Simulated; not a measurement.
# Te4As12, a composed functional: a self-consistent calculation at fixed positions

Program: an electronic-structure code (development build), plane waves with its own PAW datasets. The cell is a known structure type with other elements put in, at an estimated volume. It was generated, and needn't be a real material.

## Input

Lengths are in Å, energies in eV and positions fractional. Keys for the starting density, mixing and convergence are left out.

```yaml
crystal:
  lattice:
    - [-4.573329, 4.573329, 4.573329]
    - [4.573329, -4.573329, 4.573329]
    - [4.573329, 4.573329, -4.573329]
  atoms:
    - { symbol: Te, position: [0.5, 0.5, 0.5] }
    - { symbol: Te, position: [0.0, 0.0, 0.5] }
    - { symbol: Te, position: [0.5, 0.0, 0.0] }
    - { symbol: Te, position: [0.0, 0.5, 0.0] }
    - { symbol: As, position: [0.4937, 0.1517, 0.342] }
    - { symbol: As, position: [0.8097, 0.1517, 0.658] }
    - { symbol: As, position: [0.5063, 0.8483, 0.658] }
    - { symbol: As, position: [0.1903, 0.8483, 0.342] }
    - { symbol: As, position: [0.342, 0.4937, 0.1517] }
    - { symbol: As, position: [0.658, 0.8097, 0.1517] }
    - { symbol: As, position: [0.658, 0.5063, 0.8483] }
    - { symbol: As, position: [0.342, 0.1903, 0.8483] }
    - { symbol: As, position: [0.1517, 0.342, 0.4937] }
    - { symbol: As, position: [0.1517, 0.658, 0.8097] }
    - { symbol: As, position: [0.8483, 0.658, 0.5063] }
    - { symbol: As, position: [0.8483, 0.342, 0.1903] }
kpoints:
  mp_grid: { grid: [3, 3, 3], shift: [0.5, 0.5, 0.5] }
magnetization:
  spin_polarized: false
scf:
  occupations: { method: cold, width: 0.0165 }
  lower_state_search: "off"
hamiltonian:
  pseudopotentials: { kind: paw }
  xc: { exchange: pbe, correlation: lda }
basis:
  ecutwfc: 420
```

## Result

- Free energy: -86858.3359 eV per cell, -5428.6460 eV per atom (its zero depends on the PAW datasets)
- Energy extrapolated to zero smearing: -86858.3354 eV per cell
- Valence electrons: 244
- k-points at the start of the run: 4
- Spin: not polarised

Electrons near each atom are the smooth valence density's integral over a sphere (radii in Å: Te 1.40, As 1.40). The spheres may overlap, only waves up to 11 Å⁻¹ are summed, and the values aren't ionic charges.

| Atom | Electrons |
|---|---|
| Te 1 | 14.38 |
| Te 2 | 14.38 |
| Te 3 | 14.38 |
| Te 4 | 14.38 |
| As 5 | 14.03 |
| As 6 | 14.03 |
| As 7 | 14.03 |
| As 8 | 14.03 |
| As 9 | 14.03 |
| As 10 | 14.03 |
| As 11 | 14.03 |
| As 12 | 14.03 |
| As 13 | 14.03 |
| As 14 | 14.03 |
| As 15 | 14.03 |
| As 16 | 14.03 |

Long-wave Fourier components of the smooth valence density, as its integral over the cell times exp(-iG·r), in electrons:

| h k l | d, Å | Re | Im |
|---|---|---|---|
| 0 0 1 | 6.468 | -15.4 | 0.00 |
| 0 1 0 | 6.468 | -15.4 | 0.00 |
| 0 1 -1 | 6.468 | -15.4 | 0.00 |
| 1 0 0 | 6.468 | -15.4 | 0.00 |
| 1 0 -1 | 6.468 | -15.4 | 0.00 |
| 1 -1 0 | 6.468 | -15.4 | 0.00 |
| 1 1 -1 | 4.573 | -35.8 | 0.00 |
| 1 -1 1 | 4.573 | -35.8 | 0.00 |
| 1 -1 -1 | 4.573 | -35.8 | 0.00 |
| 0 1 1 | 3.734 | -16.8 | 0.00 |
| 0 1 -2 | 3.734 | -16.8 | 0.00 |
| 0 2 -1 | 3.734 | -16.8 | 0.00 |
| 1 0 1 | 3.734 | -16.8 | 0.00 |
| 1 0 -2 | 3.734 | -16.8 | 0.00 |

This state isn't known to be the ground state.
